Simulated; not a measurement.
# CaMg2Sb2, a composed functional: a self-consistent calculation at fixed positions

Program: an electronic-structure code (development build), plane waves with its own PAW datasets. The cell is strained, with displaced atoms. It was generated, and needn't be a real material.

## Input

Lengths are in Å, energies in eV and positions fractional. Keys for the starting density, mixing and convergence are left out.

```yaml
crystal:
  lattice:
    - [4.810104, -0.025424, -0.014451]
    - [-2.42707, 4.140555, -0.009221]
    - [-0.023506, -0.03089, 7.777051]
  atoms:
    - { symbol: Ca, position: [0.000485, 0.996071, 0.998538] }
    - { symbol: Mg, position: [0.334009, 0.664054, 0.629896] }
    - { symbol: Mg, position: [0.65556, 0.32908, 0.368155] }
    - { symbol: Sb, position: [0.327934, 0.676884, 0.24412] }
    - { symbol: Sb, position: [0.680632, 0.338027, 0.746853] }
kpoints:
  mp_grid: { grid: [4, 4, 3], shift: [0.5, 0.5, 0.0] }
magnetization:
  spin_polarized: false
scf:
  occupations: { method: gaussian, width: 0.0239 }
  lower_state_search: "off"
hamiltonian:
  pseudopotentials: { kind: paw }
  xc:
    exchange: { pbe: { weight: 1.0, kappa: 0.612, mu: 0.1997 } }
    correlation: pbe
basis:
  ecutwfc: 420
```

## Result

- Free energy: -18578.3180 eV per cell, -3715.6636 eV per atom (its zero depends on the PAW datasets)
- Energy extrapolated to zero smearing: -18578.3180 eV per cell
- Valence electrons: 60
- k-points at the start of the run: 24
- Spin: not polarised

Electrons near each atom are the smooth valence density's integral over a sphere (radii in Å: Ca 1.40, Mg 1.40, Sb 1.40). The spheres may overlap, only waves up to 11 Å⁻¹ are summed, and the values aren't ionic charges.

| Atom | Electrons |
|---|---|
| Ca 1 | 8.30 |
| Mg 2 | 8.82 |
| Mg 3 | 8.82 |
| Sb 4 | 13.20 |
| Sb 5 | 13.21 |

Long-wave Fourier components of the smooth valence density, as the integral over the cell of the density times exp(-iG·r), in electrons:

| h k l | d, Å | Re | Im |
|---|---|---|---|
| 0 0 1 | 7.777 | -3.53 | 0.01 |
| 1 -1 0 | 4.175 | -13.3 | -0.54 |
| 1 0 0 | 4.137 | -11.5 | -0.02 |
| 0 1 0 | 4.128 | -11.8 | 0.52 |
| 0 0 2 | 3.888 | -16.0 | -1.12 |
| 1 -1 -1 | 3.680 | 4.00 | -0.02 |
| 1 -1 1 | 3.677 | 18.5 | 0.62 |
| 1 0 -1 | 3.666 | 20.9 | -1.21 |
| 0 1 -1 | 3.658 | 3.12 | 1.71 |
| 1 0 1 | 3.638 | 2.80 | 0.59 |
| 0 1 1 | 3.634 | 19.8 | -0.25 |
| 1 -1 -2 | 2.847 | 3.06 | -0.58 |
| 1 0 -2 | 2.846 | 25.3 | -0.51 |
| 1 -1 2 | 2.844 | 27.7 | 1.00 |

This state isn't known to be the ground state.
